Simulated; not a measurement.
# Ca8O8, PBE +U: a self-consistent calculation at fixed positions

Program: an electronic-structure code (development build), plane waves with its own PAW datasets. The cell is a crystal's, with a point defect. It was generated, and needn't be a real material.

## Input

Lengths are in Å, energies in eV and positions fractional. Keys for the starting density, mixing and convergence are left out.

```yaml
crystal:
  lattice:
    - [0.0, 4.82192967, 4.82192967]
    - [4.82192967, 0.0, 4.82192967]
    - [4.82192967, 4.82192967, 0.0]
  atoms:
    - { symbol: Ca, position: [0.0, 0.0, 0.0] }
    - { symbol: Ca, position: [0.012619395, 0.012619395, 0.487380605] }
    - { symbol: Ca, position: [0.012619395, 0.487380605, 0.012619395] }
    - { symbol: Ca, position: [0.012619395, 0.487380605, 0.487380605] }
    - { symbol: Ca, position: [0.487380605, 0.012619395, 0.012619395] }
    - { symbol: Ca, position: [0.487380605, 0.012619395, 0.487380605] }
    - { symbol: Ca, position: [0.487380605, 0.487380605, 0.012619395] }
    - { symbol: Ca, position: [0.5, 0.5, 0.5] }
    - { symbol: O, position: [0.25, 0.25, 0.25] }
    - { symbol: O, position: [0.25, 0.25, 0.75] }
    - { symbol: O, position: [0.25, 0.75, 0.25] }
    - { symbol: O, position: [0.25, 0.75, 0.75] }
    - { symbol: O, position: [0.75, 0.25, 0.25] }
    - { symbol: O, position: [0.75, 0.25, 0.75] }
    - { symbol: O, position: [0.75, 0.75, 0.25] }
    - { symbol: O, position: [0.75, 0.75, 0.75], spin: 1.0 }
kpoints:
  mp_grid: { grid: [3, 3, 3], shift: [0.0, 0.0, 0.0] }
magnetization:
  spin_polarized: true
scf:
  occupations: { method: fermi_dirac, width: 0.0245 }
hamiltonian:
  pseudopotentials: { kind: paw }
  xc: pbe
  hubbard:
    projectors: all-electron-ortho-atomic
    sites: [{ species: O, l: p, u_eff: 5.66 }]
basis:
  ecutwfc: 420
total_charge: 1
```

## Result

- Free energy: -19097.9571 eV per cell, -1193.6223 eV per atom (its zero depends on the PAW datasets)
- Energy extrapolated to zero smearing: -19097.9571 eV per cell
- Valence electrons: 127
- k-points at the start of the run: 14 (the crystal's symmetry wasn't imposed)
- Spin: collinear
- Total spin moment of the cell: about 1.0 μB

Electrons near each atom are the smooth valence density's integral over a sphere (radii in Å: Ca 1.40, O 0.95). The spheres may overlap, only waves up to 11 Å⁻¹ are summed, and the values aren't ionic charges. The spin moments are the program's own, from other spheres that don't overlap.

| Atom | Electrons | Spin moment, μB |
|---|---|---|
| Ca 1 | 8.58 | 0.00 |
| Ca 2 | 8.59 | 0.00 |
| Ca 3 | 8.59 | 0.00 |
| Ca 4 | 8.59 | 0.00 |
| Ca 5 | 8.59 | 0.00 |
| Ca 6 | 8.59 | 0.00 |
| Ca 7 | 8.59 | 0.00 |
| Ca 8 | 8.58 | 0.00 |
| O 9 | 5.81 | 0.01 |
| O 10 | 5.72 | 0.01 |
| O 11 | 5.72 | 0.01 |
| O 12 | 5.72 | 0.01 |
| O 13 | 5.72 | 0.00 |
| O 14 | 5.72 | 0.00 |
| O 15 | 5.72 | 0.00 |
| O 16 | 5.45 | 0.88 |

Long-wave Fourier components of the smooth valence density, as its integral over the cell times exp(-iG·r), in electrons:

| h k l | d, Å | Re | Im |
|---|---|---|---|
| 0 0 1 | 5.568 | 0.00 | -4.08 |
| 0 1 0 | 5.568 | 0.00 | -4.08 |
| 1 0 0 | 5.568 | 0.00 | -3.99 |
| 1 1 1 | 5.568 | 0.00 | 4.08 |
| 0 1 1 | 4.822 | 0.25 | 0.00 |
| 1 0 1 | 4.822 | 0.25 | 0.00 |
| 1 1 0 | 4.822 | 0.25 | 0.00 |
| 0 1 -1 | 3.410 | -0.06 | 0.00 |
| 1 0 -1 | 3.410 | 0.11 | 0.00 |
| 1 1 2 | 3.410 | -0.06 | 0.00 |
| 1 2 1 | 3.410 | -0.06 | 0.00 |
| 1 -1 0 | 3.410 | 0.11 | 0.00 |
| 2 1 1 | 3.410 | 0.11 | 0.00 |
| 0 1 2 | 2.908 | 0.00 | -0.58 |

This state isn't known to be the ground state.
